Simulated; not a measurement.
# YOs2Si2, PBE with spin-orbit coupling: a self-consistent calculation at fixed positions

Program: an electronic-structure code (development build), plane waves with its own PAW datasets. The cell is strained, with displaced atoms. It was generated, and needn't be a real material.

## Input

Lengths are in Å, energies in eV and positions fractional. Keys for the starting density, mixing and convergence are left out.

```yaml
crystal:
  lattice:
    - [-0.002685, 4.206614, -0.018604]
    - [4.257571, -0.002685, -0.042854]
    - [2.177654, 2.123762, -5.04749]
  atoms:
    - { symbol: "Y", position: [0.008629, 0.011525, 0.005819] }
    - { symbol: Os, position: [0.754488, 0.246163, 0.507283], spin: 2, spin_axis: [0.36952, 0.36038, -0.8565] }
    - { symbol: Os, position: [0.224066, 0.744669, 0.523797], spin: 2, spin_axis: [0.36952, 0.36038, -0.8565] }
    - { symbol: Si, position: [0.352735, 0.381167, 0.25054] }
    - { symbol: Si, position: [0.617967, 0.637997, 0.76406] }
kpoints:
  mp_grid: { grid: [5, 5, 4], shift: [0.0, 0.5, 0.5] }
magnetization:
  noncollinear: true
  spin_orbit: true
scf:
  occupations: { method: fermi_dirac }
hamiltonian:
  pseudopotentials: { kind: paw_fr }
  xc: pbe
basis:
  ecutwfc: 420
```

## Result

- Free energy: -27951.7147 eV per cell, -5590.3429 eV per atom (its zero depends on the PAW datasets)
- Energy extrapolated to zero smearing: -27951.6539 eV per cell
- Valence electrons: 51
- k-points at the start of the run: 100
- Spin: spinor wavefunctions, with every site's spin moment under 0.01 μB

Electrons near each atom are the smooth valence density's integral over a sphere (radii in Å: Y 1.40, Os 1.40, Si 1.40). The spheres may overlap, only waves up to 11 Å⁻¹ are summed, and the values aren't ionic charges.

| Atom | Electrons |
|---|---|
| Y 1 | 8.79 |
| Os 2 | 14.94 |
| Os 3 | 14.92 |
| Si 4 | 3.81 |
| Si 5 | 3.93 |

Long-wave Fourier components of the smooth valence density, as its integral over the cell times exp(-iG·r), in electrons:

| h k l | d, Å | Re | Im |
|---|---|---|---|
| 0 0 1 | 5.016 | -17.5 | 2.23 |
| 0 1 1 | 3.947 | 2.81 | -0.37 |
| 1 0 1 | 3.892 | 2.84 | -0.73 |
| 0 1 0 | 3.891 | 4.01 | -0.34 |
| 1 0 0 | 3.867 | 6.39 | -0.45 |
| 1 -1 0 | 2.994 | -10.7 | -0.25 |
| 1 1 1 | 2.990 | -10.8 | -0.86 |
| 0 1 2 | 2.656 | 6.88 | -1.05 |
| 1 0 2 | 2.629 | 5.08 | -0.54 |
| 1 0 -1 | 2.607 | 3.02 | -0.32 |
| 0 1 -1 | 2.604 | 6.12 | -0.06 |
| 1 1 2 | 2.592 | 19.7 | -2.38 |
| 1 -1 -1 | 2.580 | 19.2 | 2.26 |
| 1 -1 1 | 2.562 | 19.3 | -0.97 |

This state isn't known to be the ground state.
